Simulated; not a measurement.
# Pr2Fe2O2As2F8C2, PBE: a self-consistent calculation at fixed positions

Program: an electronic-structure code (development build), plane waves with its own PAW datasets. The cell is a stack of two films. It was generated, and needn't be a real material.

## Input

Lengths are in Å, energies in eV and positions fractional. Keys for the starting density, mixing and convergence are left out.

```yaml
crystal:
  lattice:
    - [4.348582, -0.019516, 0.017335]
    - [-0.49362, 7.712315, -0.009575]
    - [0.032997, -0.007963, 8.321168]
  atoms:
    - { symbol: Pr, position: [0.705787, 0.749317, 0.112513] }
    - { symbol: Pr, position: [0.213417, 0.473398, 0.351442] }
    - { symbol: Fe, position: [0.693068, 0.108206, 0.357036] }
    - { symbol: Fe, position: [0.196729, 0.106068, 0.113969] }
    - { symbol: O, position: [0.714173, 0.611875, 0.345592] }
    - { symbol: O, position: [0.20493, 0.610707, 0.1062] }
    - { symbol: As, position: [0.720687, 0.262108, 0.113811] }
    - { symbol: As, position: [0.205279, 0.9518, 0.345386] }
    - { symbol: F, position: [0.939932, 0.51986, 0.823789] }
    - { symbol: F, position: [0.869456, 0.777904, 0.731522] }
    - { symbol: F, position: [0.493312, 0.245227, 0.593025] }
    - { symbol: F, position: [0.545166, 0.987003, 0.682084] }
    - { symbol: C, position: [0.842015, 0.675258, 0.858041] }
    - { symbol: C, position: [0.592296, 0.089095, 0.562711] }
    - { symbol: F, position: [0.567024, 0.652323, 0.892054] }
    - { symbol: F, position: [0.364994, 0.62233, 0.533407] }
    - { symbol: F, position: [0.873005, 0.120773, 0.528783] }
    - { symbol: F, position: [0.046781, 0.150544, 0.887143] }
kpoints:
  mp_grid: { grid: [4, 3, 2], shift: [0.5, 0.0, 0.5] }
magnetization:
  spin_polarized: false
scf:
  occupations: { method: fermi_dirac }
  lower_state_search: "off"
hamiltonian:
  pseudopotentials: { kind: paw }
  xc: pbe
basis:
  ecutwfc: 420
```

## Result

- Free energy: -40637.6477 eV per cell, -2257.6471 eV per atom (its zero depends on the PAW datasets)
- Energy extrapolated to zero smearing: -40637.2284 eV per cell
- Valence electrons: 164
- k-points at the start of the run: 12
- Spin: not polarised

Electrons near each atom are the smooth valence density's integral over a sphere (radii in Å: Pr 1.40, Fe 1.40, O 0.95, As 1.40, F 0.96, C 1.06). The spheres may overlap, only waves up to 11 Å⁻¹ are summed, and the values aren't ionic charges.

| Atom | Electrons |
|---|---|
| Pr 1 | 10.68 |
| Pr 2 | 10.58 |
| Fe 3 | 17.36 |
| Fe 4 | 15.69 |
| O 5 | 5.59 |
| O 6 | 5.57 |
| As 7 | 13.99 |
| As 8 | 14.14 |
| F 9 | 6.87 |
| F 10 | 6.89 |
| F 11 | 6.89 |
| F 12 | 6.92 |
| C 13 | 6.28 |
| C 14 | 6.43 |
| F 15 | 7.10 |
| F 16 | 6.72 |
| F 17 | 7.17 |
| F 18 | 6.61 |

Long-wave Fourier components of the smooth valence density, as its integral over the cell times exp(-iG·r), in electrons:

| h k l | d, Å | Re | Im |
|---|---|---|---|
| 0 0 1 | 8.321 | -2.16 | -29.5 |
| 0 1 0 | 7.710 | 18.8 | -9.04 |
| 0 1 -1 | 5.661 | 2.71 | 14.7 |
| 0 1 1 | 5.650 | -24.3 | -6.66 |
| 1 0 0 | 4.338 | -1.55 | 12.5 |
| 0 0 2 | 4.160 | -2.31 | 0.22 |
| 1 -1 0 | 3.896 | -2.33 | 0.70 |
| 1 0 1 | 3.859 | 4.10 | 2.87 |
| 0 2 0 | 3.855 | 1.34 | -51.1 |
| 1 0 -1 | 3.835 | 24.7 | 1.30 |
| 1 1 0 | 3.675 | 3.20 | -1.00 |
| 0 1 -2 | 3.664 | 10.5 | -2.99 |
| 0 1 2 | 3.659 | -15.0 | -17.7 |
| 1 -1 1 | 3.540 | 14.1 | -2.68 |

This state isn't known to be the ground state.
